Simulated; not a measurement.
# Tl4Zr2S6, a composed functional: a self-consistent calculation at fixed positions

Program: an electronic-structure code (development build), plane waves with its own PAW datasets. The cell is strained, with displaced atoms. It was generated, and needn't be a real material.

## Input

Lengths are in Å, energies in eV and positions fractional. Keys for the starting density, mixing and convergence are left out.

```yaml
crystal:
  lattice:
    - [7.819035, 0.022423, -0.024763]
    - [0.010665, 3.664405, 0.01483]
    - [-1.352481, 0.036343, 10.314978]
  atoms:
    - { symbol: Tl, position: [0.075114, 0.284865, 0.655501] }
    - { symbol: Tl, position: [0.919421, 0.713051, 0.3153] }
    - { symbol: Tl, position: [0.745465, 0.262953, 0.007654] }
    - { symbol: Tl, position: [0.252775, 0.732055, 0.990945] }
    - { symbol: Zr, position: [0.398541, 0.284792, 0.322515] }
    - { symbol: Zr, position: [0.59049, 0.736925, 0.649746] }
    - { symbol: S, position: [0.149224, 0.210372, 0.195697] }
    - { symbol: S, position: [0.859191, 0.685882, 0.805058] }
    - { symbol: S, position: [0.451925, 0.301563, 0.775478] }
    - { symbol: S, position: [0.530437, 0.747394, 0.204571] }
    - { symbol: S, position: [0.678721, 0.292084, 0.519933] }
    - { symbol: S, position: [0.33348, 0.669772, 0.490749] }
kpoints:
  mp_grid: { grid: [3, 5, 2], shift: [0.0, 0.5, 0.5] }
magnetization:
  spin_polarized: false
scf:
  occupations: { method: fermi_dirac }
  lower_state_search: "off"
hamiltonian:
  pseudopotentials: { kind: paw }
  xc:
    exchange: { pbe: { weight: 1.0, kappa: 0.999, mu: 0.1061 } }
    correlation: pbesol
basis:
  ecutwfc: 420
```

## Result

- Free energy: -58598.6119 eV per cell, -4883.2177 eV per atom (its zero depends on the PAW datasets)
- Energy extrapolated to zero smearing: -58598.6095 eV per cell
- Valence electrons: 112
- k-points at the start of the run: 15
- Spin: not polarised

Electrons near each atom are the smooth valence density's integral over a sphere (radii in Å: Tl 1.40, Zr 1.40, S 1.32). The spheres may overlap, only waves up to 11 Å⁻¹ are summed, and the values aren't ionic charges.

| Atom | Electrons |
|---|---|
| Tl 1 | 11.17 |
| Tl 2 | 11.16 |
| Tl 3 | 11.16 |
| Tl 4 | 11.18 |
| Zr 5 | 10.35 |
| Zr 6 | 10.32 |
| S 7 | 5.46 |
| S 8 | 5.28 |
| S 9 | 5.34 |
| S 10 | 5.39 |
| S 11 | 5.51 |
| S 12 | 5.49 |

Long-wave Fourier components of the smooth valence density, as the integral over the cell of the density times exp(-iG·r), in electrons:

| h k l | d, Å | Re | Im |
|---|---|---|---|
| 0 0 1 | 10.310 | -3.73 | -1.37 |
| 1 0 0 | 7.749 | -6.20 | -0.80 |
| 1 0 -1 | 6.633 | 8.77 | 0.18 |
| 1 0 1 | 5.833 | -2.13 | -0.20 |
| 0 0 2 | 5.155 | -5.24 | -4.86 |
| 1 0 -2 | 4.583 | -4.35 | -0.09 |
| 1 0 2 | 4.051 | -2.57 | 1.67 |
| 2 0 0 | 3.875 | -1.88 | 1.68 |
| 2 0 -1 | 3.797 | -34.0 | 0.86 |
| 0 1 0 | 3.664 | -11.9 | -0.23 |
| 2 0 1 | 3.478 | -4.49 | 1.69 |
| 0 1 1 | 3.461 | 5.42 | -1.03 |
| 0 1 -1 | 3.444 | 1.14 | 2.67 |
| 0 0 3 | 3.437 | 27.9 | 7.93 |

This state isn't known to be the ground state.
